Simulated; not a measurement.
# Sr3V2Cl2O5, RPBE +U: a self-consistent calculation at fixed positions

Program: an electronic-structure code (development build), plane waves with its own PAW datasets. The cell is a known structure type with other elements put in, at an estimated volume. It was generated, and needn't be a real material.

## Input

Lengths are in Å, energies in eV and positions fractional. Keys for the starting density, mixing and convergence are left out.

```yaml
crystal:
  lattice:
    - [0.0, 3.95255646, 0.0]
    - [3.95255646, 0.0, 0.0]
    - [1.97627773, 1.97627773, -11.92484705]
  atoms:
    - { symbol: Sr, position: [0.5, 0.5, 0.0] }
    - { symbol: Sr, position: [0.343, 0.343, 0.314] }
    - { symbol: Sr, position: [0.657, 0.657, 0.686] }
    - { symbol: V, position: [0.0788, 0.0788, 0.8424] }
    - { symbol: V, position: [0.9212, 0.9212, 0.1576] }
    - { symbol: Cl, position: [0.205, 0.205, 0.59] }
    - { symbol: Cl, position: [0.795, 0.795, 0.41] }
    - { symbol: O, position: [0.0, 0.0, 0.0] }
    - { symbol: O, position: [0.59, 0.09, 0.82] }
    - { symbol: O, position: [0.09, 0.59, 0.82] }
    - { symbol: O, position: [0.41, 0.91, 0.18] }
    - { symbol: O, position: [0.91, 0.41, 0.18] }
kpoints:
  mp_grid: { grid: [5, 5, 2], shift: [0.5, 0.5, 0.5] }
magnetization:
  spin_polarized: false
scf:
  occupations: { method: gaussian, width: 0.2968 }
  lower_state_search: "off"
hamiltonian:
  pseudopotentials: { kind: paw }
  xc: rpbe
  hubbard:
    projectors: atomic
    sites:
      - { species: V, l: d, u_eff: 4.39 }
      - { species: O, l: p, u_eff: 5.19 }
basis:
  ecutwfc: 420
```

## Result

- Free energy: -21500.4503 eV per cell, -1791.7042 eV per atom (its zero depends on the PAW datasets)
- Energy extrapolated to zero smearing: -21500.3299 eV per cell
- Valence electrons: 100
- k-points at the start of the run: 15
- Spin: not polarised

Electrons near each atom are the smooth valence density's integral over a sphere (radii in Å: Sr 1.40, V 1.40, Cl 1.28, O 0.95). The spheres may overlap, only waves up to 11 Å⁻¹ are summed, and the values aren't ionic charges.

| Atom | Electrons |
|---|---|
| Sr 1 | 7.98 |
| Sr 2 | 8.10 |
| Sr 3 | 8.10 |
| V 4 | 12.84 |
| V 5 | 12.84 |
| Cl 6 | 6.30 |
| Cl 7 | 6.30 |
| O 8 | 5.80 |
| O 9 | 5.80 |
| O 10 | 5.80 |
| O 11 | 5.80 |
| O 12 | 5.80 |

Eigenvalues of the Hubbard occupation matrices (for one spin):

- V 4 3d: 0.17 0.30 0.40 0.63 0.63
- V 5 3d: 0.17 0.30 0.40 0.63 0.63
- O 8 2p: 0.92 0.93 0.93
- O 9 2p: 0.92 0.94 0.95
- O 10 2p: 0.92 0.94 0.95
- O 11 2p: 0.92 0.94 0.95
- O 12 2p: 0.92 0.94 0.95

Long-wave Fourier components of the smooth valence density, as its integral over the cell times exp(-iG·r), in electrons:

| h k l | d, Å | Re | Im |
|---|---|---|---|
| 0 0 1 | 11.925 | 20.5 | 0.00 |
| 0 0 2 | 5.962 | -15.9 | 0.00 |
| 0 0 3 | 3.975 | -15.5 | 0.00 |
| 0 1 0 | 3.899 | 12.1 | 0.00 |
| 0 1 1 | 3.899 | 12.1 | 0.00 |
| 1 0 0 | 3.899 | 12.1 | 0.00 |
| 1 0 1 | 3.899 | 12.1 | 0.00 |
| 0 1 2 | 3.539 | 5.51 | 0.00 |
| 0 1 -1 | 3.539 | 5.51 | 0.00 |
| 1 0 2 | 3.539 | 5.51 | 0.00 |
| 1 0 -1 | 3.539 | 5.51 | 0.00 |
| 0 1 -2 | 3.043 | -7.94 | 0.00 |
| 1 0 -2 | 3.043 | -7.94 | 0.00 |
| 0 1 3 | 3.043 | -7.94 | 0.00 |

A later search on this cell and these settings reached a state 37 meV per atom lower, so the state above isn't the ground state.
